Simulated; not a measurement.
# Sr2TiO4, B3LYP: a self-consistent calculation at fixed positions

Program: an electronic-structure code (development build), plane waves with its own PAW datasets. The cell matches entry 1517788 of the Crystallography Open Database, at 1.034 times its volume per atom.

## Input

Lengths are in Å, energies in eV and positions fractional. Keys for the starting density, mixing and convergence are left out.

```yaml
crystal:
  lattice:
    - [0.0, 3.927634, 0.0]
    - [3.927634, 0.0, 0.0]
    - [1.963817, 1.963817, -6.370775]
  atoms:
    - { symbol: Sr, position: [0.355, 0.355, 0.29] }
    - { symbol: Sr, position: [0.645, 0.645, 0.71] }
    - { symbol: Ti, position: [0.0, 0.0, 0.0] }
    - { symbol: O, position: [0.5, 0.0, 0.0] }
    - { symbol: O, position: [0.0, 0.5, 0.0] }
    - { symbol: O, position: [0.152, 0.152, 0.696] }
    - { symbol: O, position: [0.848, 0.848, 0.304] }
kpoints:
  mp_grid: { grid: [3, 3, 2], shift: [0, 0, 0] }
magnetization:
  spin_polarized: false
scf:
  occupations: { method: fermi_dirac }
hamiltonian:
  pseudopotentials: { kind: paw }
  xc: b3lyp
basis:
  ecutwfc: 420
```

## Result

The hybrid ran on the mesh above. Its free energy and density were then corrected to a 5×5×3 mesh, by adding the change that a BLYP run showed between the two meshes.

- Free energy: -11907.2265 eV per cell, -1701.0324 eV per atom (its zero depends on the PAW datasets)
- Valence electrons: 56
- k-points at the start of the run: 8
- Spin: not polarised

Electrons near each atom are the smooth valence density's integral over a sphere (radii in Å: Sr 1.40, Ti 1.40, O 0.95). The spheres may overlap, only waves up to 11 Å⁻¹ are summed, and the values aren't ionic charges.

| Atom | Electrons |
|---|---|
| Sr 1 | 8.04 |
| Sr 2 | 8.04 |
| Ti 3 | 12.01 |
| O 4 | 5.80 |
| O 5 | 5.80 |
| O 6 | 5.71 |
| O 7 | 5.71 |

Long-wave Fourier components of the smooth valence density, as its integral over the cell times exp(-iG·r), in electrons:

| h k l | d, Å | Re | Im |
|---|---|---|---|
| 0 0 1 | 6.371 | 14.0 | 0.00 |
| 0 1 0 | 3.753 | 7.08 | 0.00 |
| 0 1 1 | 3.753 | 7.08 | 0.00 |
| 1 0 0 | 3.753 | 7.08 | 0.00 |
| 1 0 1 | 3.753 | 7.08 | 0.00 |
| 0 0 2 | 3.185 | 0.66 | 0.00 |
| 0 1 2 | 2.884 | 6.38 | 0.00 |
| 0 1 -1 | 2.884 | 6.38 | 0.00 |
| 1 0 2 | 2.884 | 6.38 | 0.00 |
| 1 0 -1 | 2.884 | 6.38 | 0.00 |
| 1 1 1 | 2.777 | 15.2 | 0.00 |
| 1 -1 0 | 2.777 | 15.2 | 0.00 |
| 1 1 0 | 2.546 | -6.56 | 0.00 |
| 1 1 2 | 2.546 | -6.56 | 0.00 |

This state isn't known to be the ground state.
